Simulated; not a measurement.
# TeCu2Li2F6, PBE +U: a self-consistent calculation at fixed positions

Program: an electronic-structure code (development build), plane waves with its own PAW datasets. The cell is a known structure type with other elements put in, at an estimated volume. It was generated, and needn't be a real material.

## Input

Lengths are in Å, energies in eV and positions fractional. Keys for the starting density, mixing and convergence are left out.

```yaml
crystal:
  lattice:
    - [2.82982829, 4.30239713, 0.0]
    - [2.82982829, -4.30239713, 0.0]
    - [2.37118641, 0.0, -5.39148883]
  atoms:
    - { symbol: Te, position: [0.0, 0.0, 0.0] }
    - { symbol: Cu, position: [0.66475, 0.33525, 0.0], spin: 1.0 }
    - { symbol: Cu, position: [0.33525, 0.66475, 0.0], spin: 1.0 }
    - { symbol: Li, position: [0.18392, 0.81608, 0.5] }
    - { symbol: Li, position: [0.81608, 0.18392, 0.5] }
    - { symbol: F, position: [0.3568, 0.0304, 0.7879] }
    - { symbol: F, position: [0.9696, 0.6432, 0.2121] }
    - { symbol: F, position: [0.6432, 0.9696, 0.2121] }
    - { symbol: F, position: [0.0304, 0.3568, 0.7879] }
    - { symbol: F, position: [0.7574, 0.7574, 0.836] }
    - { symbol: F, position: [0.2426, 0.2426, 0.164] }
kpoints:
  mp_grid: { grid: [4, 4, 4], shift: [0.5, 0.5, 0.5] }
magnetization:
  spin_polarized: true
scf:
  occupations: { method: gaussian, width: 0.0109 }
  lower_state_search: "off"
hamiltonian:
  pseudopotentials: { kind: paw }
  xc: pbe
  hubbard:
    projectors: all-electron-ortho-atomic
    sites: [{ species: Cu, l: d, u_eff: 3.28 }]
total_charge: -1
basis:
  ecutwfc: 420
```

## Result

- Free energy: -25468.5286 eV per cell, -2315.3208 eV per atom (its zero depends on the PAW datasets)
- Energy extrapolated to zero smearing: -25468.5284 eV per cell
- Valence electrons: 103
- k-points at the start of the run: 20
- Spin: collinear, with every site's spin moment under 0.01 μB

Electrons near each atom are the smooth valence density's integral over a sphere (radii in Å: Te 1.40, Cu 1.40, Li 1.40, F 0.96). The spheres may overlap, only waves up to 11 Å⁻¹ are summed, and the values aren't ionic charges.

| Atom | Electrons |
|---|---|
| Te 1 | 15.43 |
| Cu 2 | 19.12 |
| Cu 3 | 19.12 |
| Li 4 | 2.63 |
| Li 5 | 2.63 |
| F 6 | 6.85 |
| F 7 | 6.85 |
| F 8 | 6.85 |
| F 9 | 6.85 |
| F 10 | 6.84 |
| F 11 | 6.84 |

Long-wave Fourier components of the smooth valence density, as its integral over the cell times exp(-iG·r), in electrons:

| h k l | d, Å | Re | Im |
|---|---|---|---|
| 0 0 1 | 5.391 | 55.5 | 0.00 |
| 0 1 0 | 4.438 | 1.66 | 0.00 |
| 1 0 0 | 4.438 | 1.66 | 0.00 |
| 1 -1 0 | 4.302 | -5.96 | 0.00 |
| 0 1 1 | 4.213 | -4.42 | 0.00 |
| 1 0 1 | 4.213 | -4.42 | 0.00 |
| 1 -1 1 | 3.363 | 1.31 | 0.00 |
| 1 -1 -1 | 3.363 | 1.31 | 0.00 |
| 0 1 -1 | 2.962 | -6.88 | 0.00 |
| 1 0 -1 | 2.962 | -6.88 | 0.00 |
| 1 1 1 | 2.820 | 37.1 | 0.00 |
| 0 1 2 | 2.766 | -12.4 | 0.00 |
| 1 0 2 | 2.766 | -12.4 | 0.00 |
| 0 0 2 | 2.696 | 16.8 | 0.00 |

This state isn't known to be the ground state.
